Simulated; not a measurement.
# Os2Ga4, ωPBEh: a self-consistent calculation at fixed positions

Program: an electronic-structure code (development build), plane waves with its own PAW datasets. The cell is strained, with displaced atoms. It was generated, and needn't be a real material.

## Input

Lengths are in Å, energies in eV and positions fractional. Keys for the starting density, mixing and convergence are left out.

```yaml
crystal:
  lattice:
    - [-0.019339, 4.774982, -0.022011]
    - [0.026067, -2.4078, 4.44349]
    - [4.19077, 2.370677, 0.004446]
  atoms:
    - { symbol: Os, position: [0.986614, 0.041806, 0.990522] }
    - { symbol: Os, position: [0.301773, 0.52282, 0.440414] }
    - { symbol: Ga, position: [0.677574, 0.964154, 0.616109] }
    - { symbol: Ga, position: [0.290341, 0.981892, 0.380442] }
    - { symbol: Ga, position: [0.607897, 0.486953, 0.811411] }
    - { symbol: Ga, position: [0.948158, 0.515177, 0.124524] }
kpoints:
  mp_grid: { grid: [3, 2, 3], shift: [0, 0, 0] }
magnetization:
  spin_polarized: false
scf:
  occupations: { method: cold, width: 0.0267 }
hamiltonian:
  pseudopotentials: { kind: paw }
  xc: wpbeh
basis:
  ecutwfc: 420
```

## Result

The hybrid ran on the mesh above. Its free energy and density were then corrected to a 5×4×4 mesh, by adding the change that a PBE run showed between the two meshes.

- Free energy: -37884.8113 eV per cell, -6314.1352 eV per atom (its zero depends on the PAW datasets)
- Valence electrons: 84
- k-points at the start of the run: 10
- Spin: not polarised

Electrons near each atom are the smooth valence density's integral over a sphere (radii in Å: Os 1.40, Ga 1.40). The spheres may overlap, only waves up to 11 Å⁻¹ are summed, and the values aren't ionic charges.

| Atom | Electrons |
|---|---|
| Os 1 | 14.93 |
| Os 2 | 14.94 |
| Ga 3 | 12.49 |
| Ga 4 | 12.47 |
| Ga 5 | 12.34 |
| Ga 6 | 12.40 |

Long-wave Fourier components of the smooth valence density, as its integral over the cell times exp(-iG·r), in electrons:

| h k l | d, Å | Re | Im |
|---|---|---|---|
| 0 1 0 | 4.432 | -0.55 | 2.32 |
| 0 0 1 | 4.200 | -3.30 | -1.50 |
| 1 -1 0 | 3.787 | 4.59 | 4.04 |
| 1 -1 1 | 3.755 | 3.38 | 1.81 |
| 1 0 0 | 3.753 | 2.16 | -0.65 |
| 1 0 1 | 3.743 | 3.07 | 2.41 |
| 0 1 1 | 3.060 | -4.46 | -4.05 |
| 0 1 -1 | 3.038 | -6.99 | -7.29 |
| 1 -2 0 | 2.423 | 3.39 | 7.84 |
| 1 -2 1 | 2.409 | -4.14 | 7.79 |
| 1 1 1 | 2.400 | 1.04 | -0.53 |
| 1 1 0 | 2.397 | 2.71 | -3.08 |
| 2 -1 1 | 2.387 | -0.57 | 7.03 |
| 1 -1 -1 | 2.345 | 10.6 | -19.4 |

This state isn't known to be the ground state.
